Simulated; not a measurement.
# CeC2, a composed functional: a self-consistent calculation at fixed positions

Program: an electronic-structure code (development build), plane waves with its own PAW datasets. The cell is a known structure type with other elements put in, then strained and with its atoms displaced. It was generated, and needn't be a real material.

## Input

Lengths are in Å, energies in eV and positions fractional. Keys for the starting density, mixing and convergence are left out.

```yaml
crystal:
  lattice:
    - [0.010456, 4.180553, 0.006073]
    - [4.22592, 0.010456, -0.009924]
    - [2.126112, 2.090656, -3.346787]
  atoms:
    - { symbol: Ce, position: [0.015021, 0.012983, 0.981429] }
    - { symbol: C, position: [0.40694, 0.424688, 0.180449] }
    - { symbol: C, position: [0.576402, 0.573943, 0.840363] }
kpoints:
  mp_grid: { grid: [5, 5, 5], shift: [0.5, 0.0, 0.5] }
magnetization:
  spin_polarized: false
scf:
  occupations: { method: methfessel_paxton, width: 0.153 }
  lower_state_search: "off"
hamiltonian:
  pseudopotentials: { kind: paw }
  xc: { exchange: b88, correlation: lda }
basis:
  ecutwfc: 420
```

## Result

- Free energy: -7179.8461 eV per cell, -2393.2820 eV per atom (its zero depends on the PAW datasets)
- Energy extrapolated to zero smearing: -7179.8542 eV per cell
- Valence electrons: 20
- k-points at the start of the run: 63
- Spin: not polarised

Electrons near each atom are the smooth valence density's integral over a sphere (radii in Å: Ce 1.40, C 1.06). The spheres may overlap, only waves up to 11 Å⁻¹ are summed, and the values aren't ionic charges.

| Atom | Electrons |
|---|---|
| Ce 1 | 9.21 |
| C 2 | 4.57 |
| C 3 | 4.55 |

Long-wave Fourier components of the smooth valence density, as its integral over the cell times exp(-iG·r), in electrons:

| h k l | d, Å | Re | Im |
|---|---|---|---|
| 0 1 1 | 3.580 | 1.27 | 0.49 |
| 0 1 0 | 3.565 | 0.80 | -0.50 |
| 1 0 0 | 3.550 | 0.99 | -0.81 |
| 1 0 1 | 3.541 | 1.01 | 0.19 |
| 0 0 1 | 3.345 | 7.70 | 0.47 |
| 1 1 1 | 2.979 | 9.52 | -0.32 |
| 1 -1 0 | 2.965 | 9.45 | 0.18 |
| 1 1 2 | 2.226 | 3.70 | 0.03 |
| 1 -1 -1 | 2.224 | 3.68 | -0.16 |
| 1 1 0 | 2.223 | 4.04 | -0.32 |
| 1 -1 1 | 2.213 | 4.01 | 0.21 |
| 0 2 1 | 2.113 | 4.90 | -0.26 |
| 2 0 1 | 2.090 | 4.79 | -0.03 |
| 0 1 2 | 1.976 | 1.68 | 0.21 |

This state isn't known to be the ground state.
